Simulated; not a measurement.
# Sb4O8, PBE with spin-orbit coupling: a self-consistent calculation at fixed positions

Program: an electronic-structure code (development build), plane waves with its own PAW datasets. The cell is strained, with displaced atoms. It was generated, and needn't be a real material.

## Input

Lengths are in Å, energies in eV and positions fractional. Keys for the starting density, mixing and convergence are left out.

```yaml
crystal:
  lattice:
    - [-0.040642, 5.088382, -0.156227]
    - [5.956592, -2.594863, -0.047322]
    - [1.441221, 0.156995, -5.221857]
  atoms:
    - { symbol: Sb, position: [0.490557, 0.511164, 0.017754] }
    - { symbol: Sb, position: [0.989327, 0.508737, 0.50038] }
    - { symbol: Sb, position: [0.281771, 0.995624, 0.744423] }
    - { symbol: Sb, position: [0.725697, 0.993748, 0.238731] }
    - { symbol: O, position: [0.262827, 0.387014, 0.318499] }
    - { symbol: O, position: [0.853141, 0.607649, 0.172661] }
    - { symbol: O, position: [0.767051, 0.625711, 0.662792] }
    - { symbol: O, position: [0.155107, 0.380943, 0.819678] }
    - { symbol: O, position: [0.50263, 0.197567, 0.028077] }
    - { symbol: O, position: [0.350767, 0.804908, 0.462226] }
    - { symbol: O, position: [0.550262, 0.842308, 0.952727] }
    - { symbol: O, position: [0.694858, 0.198983, 0.512054] }
kpoints:
  mp_grid: { grid: [4, 3, 4], shift: [0.5, 0.0, 0.0] }
magnetization:
  noncollinear: true
  spin_orbit: true
scf:
  occupations: { method: gaussian, width: 0.1176 }
hamiltonian:
  pseudopotentials: { kind: paw_fr }
  xc: pbe
basis:
  ecutwfc: 420
```

## Result

- Free energy: -30480.9342 eV per cell, -2540.0779 eV per atom (its zero depends on the PAW datasets)
- Energy extrapolated to zero smearing: -30480.9342 eV per cell
- Valence electrons: 108
- k-points at the start of the run: 24
- Spin: spinor wavefunctions, with every site's spin moment under 0.01 μB

Electrons near each atom are the smooth valence density's integral over a sphere (radii in Å: Sb 1.40, O 0.95). The spheres may overlap, only waves up to 11 Å⁻¹ are summed, and the values aren't ionic charges.

| Atom | Electrons |
|---|---|
| Sb 1 | 14.13 |
| Sb 2 | 13.80 |
| Sb 3 | 12.87 |
| Sb 4 | 13.19 |
| O 5 | 5.85 |
| O 6 | 5.74 |
| O 7 | 5.76 |
| O 8 | 5.65 |
| O 9 | 5.68 |
| O 10 | 5.81 |
| O 11 | 5.76 |
| O 12 | 5.77 |

Long-wave Fourier components of the smooth valence density, as its integral over the cell times exp(-iG·r), in electrons:

| h k l | d, Å | Re | Im |
|---|---|---|---|
| 0 1 0 | 5.687 | -8.02 | 1.63 |
| 0 0 1 | 5.183 | -0.01 | -1.72 |
| 1 -1 0 | 4.697 | -9.25 | 1.35 |
| 1 0 0 | 4.582 | -12.8 | 2.52 |
| 0 1 1 | 4.534 | 1.01 | 1.15 |
| 1 0 1 | 3.772 | -5.81 | 1.59 |
| 1 -1 -1 | 3.589 | 7.92 | 4.10 |
| 1 -1 1 | 3.381 | 37.2 | 0.89 |
| 0 1 -1 | 3.378 | 1.99 | -2.62 |
| 1 0 -1 | 3.171 | -35.0 | -1.14 |
| 1 -2 0 | 3.088 | -13.5 | 1.55 |
| 1 1 0 | 2.991 | -16.7 | 1.08 |
| 1 1 1 | 2.950 | 26.7 | 0.49 |
| 1 -2 -1 | 2.915 | -28.9 | -0.90 |

This state isn't known to be the ground state.
